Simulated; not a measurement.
# Nd2Pd2P2, PBE: a self-consistent calculation at fixed positions

Program: an electronic-structure code (development build), plane waves with its own PAW datasets. The cell is strained, with displaced atoms. It was generated, and needn't be a real material.

## Input

Lengths are in Å, energies in eV and positions fractional. Keys for the starting density, mixing and convergence are left out.

```yaml
crystal:
  lattice:
    - [2.037878, 3.53438, -0.002221]
    - [-2.142423, 3.594739, 0.033469]
    - [-0.064939, 0.032827, 7.643188]
  atoms:
    - { symbol: Nd, position: [0.043278, 0.06353, 0.475015] }
    - { symbol: Nd, position: [0.998908, 0.003373, 0.024111] }
    - { symbol: Pd, position: [0.717384, 0.609581, 0.736797] }
    - { symbol: Pd, position: [0.415217, 0.339543, 0.246664] }
    - { symbol: P, position: [0.289253, 0.389063, 0.73916] }
    - { symbol: P, position: [0.613083, 0.68688, 0.253023] }
kpoints:
  mp_grid: { grid: [5, 5, 3], shift: [0.0, 0.5, 0.0] }
magnetization:
  spin_polarized: false
scf:
  occupations: { method: fermi_dirac }
  lower_state_search: "off"
hamiltonian:
  pseudopotentials: { kind: paw }
  xc: pbe
basis:
  ecutwfc: 420
```

## Result

- Free energy: -30120.3147 eV per cell, -5020.0525 eV per atom (its zero depends on the PAW datasets)
- Energy extrapolated to zero smearing: -30119.7457 eV per cell
- Valence electrons: 74
- k-points at the start of the run: 38
- Spin: not polarised

Electrons near each atom are the smooth valence density's integral over a sphere (radii in Å: Nd 1.40, Pd 1.40, P 1.39). The spheres may overlap, only waves up to 11 Å⁻¹ are summed, and the values aren't ionic charges.

| Atom | Electrons |
|---|---|
| Nd 1 | 11.70 |
| Nd 2 | 11.62 |
| Pd 3 | 17.75 |
| Pd 4 | 17.97 |
| P 5 | 5.17 |
| P 6 | 5.58 |

Long-wave Fourier components of the smooth valence density, as its integral over the cell times exp(-iG·r), in electrons:

| h k l | d, Å | Re | Im |
|---|---|---|---|
| 0 0 1 | 7.642 | -1.42 | -3.79 |
| 0 0 2 | 3.821 | -16.3 | -3.01 |
| 0 1 0 | 3.651 | -4.73 | -5.40 |
| 1 1 0 | 3.563 | 6.62 | -3.78 |
| 1 0 0 | 3.560 | -0.87 | 3.33 |
| 0 1 1 | 3.319 | -14.1 | -4.15 |
| 0 1 -1 | 3.270 | 16.7 | 7.77 |
| 1 1 1 | 3.240 | 20.7 | -2.99 |
| 1 0 -1 | 3.240 | 15.5 | -6.14 |
| 1 1 -1 | 3.219 | -16.4 | 13.7 |
| 1 0 1 | 3.214 | -14.8 | 7.97 |
| 0 1 2 | 2.665 | 26.4 | 1.36 |
| 1 0 -2 | 2.618 | 20.5 | -6.42 |
| 1 1 2 | 2.617 | 14.6 | -3.90 |

This state isn't known to be the ground state.
